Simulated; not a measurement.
# Si, PBE: a self-consistent calculation at fixed positions

Program: an electronic-structure code (development build), plane waves with its own PAW datasets. The system is an isolated atom, molecule or cluster in a periodic box.

## Input

Lengths are in Å, energies in eV and positions fractional. Keys for the starting density, mixing and convergence are left out.

```yaml
crystal:
  lattice:
    - [9.104914, 0.0, 0.0]
    - [0.0, 8.550005, 0.0]
    - [0.0, 0.0, 11.466835]
  atoms:
    - { symbol: Si, position: [0.012099, 0.024015, 0.506956] }
kpoints:
  mp_grid: { grid: [1, 1, 1], shift: [0.0, 0.0, 0.0] }
magnetization:
  spin_polarized: false
scf:
  occupations: { method: fermi_dirac }
  lower_state_search: "off"
hamiltonian:
  pseudopotentials: { kind: paw }
  xc: pbe
basis:
  ecutwfc: 420
```

## Result

- Free energy: -630.7709 eV per cell, -630.7709 eV per atom (its zero depends on the PAW datasets)
- Energy extrapolated to zero smearing: -630.5800 eV per cell
- Valence electrons: 4
- k-points at the start of the run: 1
- Spin: not polarised

Electrons near each atom are the smooth valence density's integral over a sphere (radii in Å: Si 1.40). The spheres may overlap, only waves up to 11 Å⁻¹ are summed, and the values aren't ionic charges.

| Atom | Electrons |
|---|---|
| Si 1 | 2.54 |

Long-wave Fourier components of the smooth valence density, as its integral over the cell times exp(-iG·r), in electrons:

| h k l | d, Å | Re | Im |
|---|---|---|---|
| 0 0 1 | 11.467 | -3.60 | 0.16 |
| 1 0 0 | 9.105 | 3.39 | -0.26 |
| 0 1 0 | 8.550 | 3.30 | -0.50 |
| 1 0 1 | 7.130 | -3.05 | 0.37 |
| 1 0 -1 | 7.130 | -3.07 | 0.10 |
| 0 1 1 | 6.854 | -2.96 | 0.58 |
| 0 1 -1 | 6.854 | -3.00 | 0.32 |
| 1 1 0 | 6.233 | 2.77 | -0.64 |
| 1 -1 0 | 6.233 | 2.84 | 0.21 |
| 0 0 2 | 5.733 | 2.66 | -0.23 |
| 1 1 1 | 5.476 | -2.49 | 0.69 |
| 1 1 -1 | 5.476 | -2.54 | 0.47 |
| 1 -1 1 | 5.476 | -2.58 | -0.08 |
| 1 -1 -1 | 5.476 | -2.56 | -0.30 |

This state isn't known to be the ground state.
